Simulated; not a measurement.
# LaAlF5, revPBE: a self-consistent calculation at fixed positions

Program: an electronic-structure code (development build), plane waves with its own PAW datasets. The cell is a known structure type with other elements put in, at an estimated volume. It was generated, and needn't be a real material.

## Input

Lengths are in Å, energies in eV and positions fractional. Keys for the starting density, mixing and convergence are left out.

```yaml
crystal:
  lattice:
    - [0.0, 0.0, 3.832334]
    - [4.001522, -3.3412, 1.916167]
    - [4.001522, 3.3412, -1.916167]
  atoms:
    - { symbol: La, position: [0.0, 0.0, 0.0] }
    - { symbol: Al, position: [0.0, 0.5, 0.5] }
    - { symbol: F, position: [0.0, 0.742, 0.742] }
    - { symbol: F, position: [0.0, 0.258, 0.258] }
    - { symbol: F, position: [0.5, 0.5, 0.5] }
    - { symbol: F, position: [0.709, 0.791, 0.209] }
    - { symbol: F, position: [0.291, 0.209, 0.791] }
kpoints:
  mp_grid: { grid: [5, 4, 4], shift: [0.0, 0.0, 0.0] }
magnetization:
  spin_polarized: false
scf:
  occupations: { method: fermi_dirac }
  lower_state_search: "off"
hamiltonian:
  pseudopotentials: { kind: paw }
  xc: revpbe
basis:
  ecutwfc: 420
```

## Result

- Free energy: -10853.7809 eV per cell, -1550.5401 eV per atom (its zero depends on the PAW datasets)
- Energy extrapolated to zero smearing: -10853.7171 eV per cell
- Valence electrons: 49
- k-points at the start of the run: 27
- Spin: not polarised

Electrons near each atom are the smooth valence density's integral over a sphere (radii in Å: La 1.40, Al 1.40, F 0.96). The spheres may overlap, only waves up to 11 Å⁻¹ are summed, and the values aren't ionic charges.

| Atom | Electrons |
|---|---|
| La 1 | 8.59 |
| Al 2 | 3.09 |
| F 3 | 6.81 |
| F 4 | 6.81 |
| F 5 | 6.77 |
| F 6 | 6.79 |
| F 7 | 6.79 |

Long-wave Fourier components of the smooth valence density, as its integral over the cell times exp(-iG·r), in electrons:

| h k l | d, Å | Re | Im |
|---|---|---|---|
| 0 0 1 | 5.129 | 2.07 | 0.00 |
| 0 1 0 | 5.129 | 2.07 | 0.00 |
| 0 1 1 | 4.002 | 13.1 | 0.00 |
| 1 1 0 | 3.457 | -1.97 | 0.00 |
| 1 0 -1 | 3.457 | -1.97 | 0.00 |
| 0 1 -1 | 3.341 | 12.7 | 0.00 |
| 1 0 0 | 3.324 | 8.21 | 0.00 |
| 1 1 -1 | 3.324 | 8.21 | 0.00 |
| 0 0 2 | 2.565 | -10.4 | 0.00 |
| 0 2 0 | 2.565 | -10.4 | 0.00 |
| 1 1 1 | 2.557 | -14.2 | 0.00 |
| 1 0 -2 | 2.557 | -14.2 | 0.00 |
| 1 2 0 | 2.557 | -14.2 | 0.00 |
| 1 -1 -1 | 2.557 | -14.2 | 0.00 |

This state isn't known to be the ground state.
